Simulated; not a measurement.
# Si2Au2Yb2, a composed functional: a self-consistent calculation at fixed positions

Program: an electronic-structure code (development build), plane waves with its own PAW datasets. The cell is strained, with displaced atoms. It was generated, and needn't be a real material.

## Input

Lengths are in Å, energies in eV and positions fractional. Keys for the starting density, mixing and convergence are left out.

```yaml
crystal:
  lattice:
    - [-2.225514, 3.617994, 3.865028]
    - [4.503644, 0.018331, 0.013552]
    - [2.254793, 3.57054, -3.804013]
  atoms:
    - { symbol: Si, position: [0.659333, 0.317841, 0.926062] }
    - { symbol: Si, position: [0.031234, 0.365834, 0.343787] }
    - { symbol: Au, position: [0.234479, 0.005763, 0.244004] }
    - { symbol: Au, position: [0.808645, 0.047832, 0.75279] }
    - { symbol: Yb, position: [0.65255, 0.601684, 0.385219] }
    - { symbol: Yb, position: [0.251203, 0.723515, 0.758244] }
kpoints:
  mp_grid: { grid: [4, 5, 4], shift: [0.5, 0.0, 0.5] }
magnetization:
  spin_polarized: false
scf:
  occupations: { method: fermi_dirac }
  lower_state_search: standard
hamiltonian:
  pseudopotentials: { kind: paw }
  xc: { exchange: r2scan, correlation: pbe }
basis:
  ecutwfc: 500
```

## Result

- Free energy: -55212.1403 eV per cell, -9202.0234 eV per atom (its zero depends on the PAW datasets)
- Energy extrapolated to zero smearing: -55212.0304 eV per cell
- Valence electrons: 94
- k-points at the start of the run: 40
- Spin: not polarised

Electrons near each atom are the smooth valence density's integral over a sphere (radii in Å: Si 1.40, Au 1.40, Yb 1.40). The spheres may overlap, only waves up to 11 Å⁻¹ are summed, and the values aren't ionic charges.

| Atom | Electrons |
|---|---|
| Si 1 | 3.42 |
| Si 2 | 3.40 |
| Au 3 | 17.99 |
| Au 4 | 18.11 |
| Yb 5 | 22.08 |
| Yb 6 | 22.06 |

Long-wave Fourier components of the smooth valence density, as its integral over the cell times exp(-iG·r), in electrons:

| h k l | d, Å | Re | Im |
|---|---|---|---|
| 1 0 0 | 5.293 | -3.54 | -2.99 |
| 0 0 1 | 5.204 | -12.7 | 5.96 |
| 0 1 0 | 3.895 | 7.43 | 21.7 |
| 1 -1 -1 | 3.875 | 18.5 | 32.7 |
| 1 0 -1 | 3.841 | 5.65 | -19.7 |
| 0 1 1 | 3.830 | 4.07 | -1.40 |
| 1 -1 0 | 3.803 | 0.18 | -2.55 |
| 1 0 1 | 3.594 | 7.15 | -2.42 |
| 1 1 0 | 2.732 | 22.3 | -15.7 |
| 2 -1 -1 | 2.708 | 15.5 | -17.6 |
| 0 1 -1 | 2.697 | 16.1 | -11.8 |
| 1 -1 -2 | 2.693 | 11.4 | -16.1 |
| 1 1 1 | 2.662 | -29.3 | 33.6 |
| 2 0 0 | 2.647 | -37.8 | -9.97 |

This state isn't known to be the ground state.
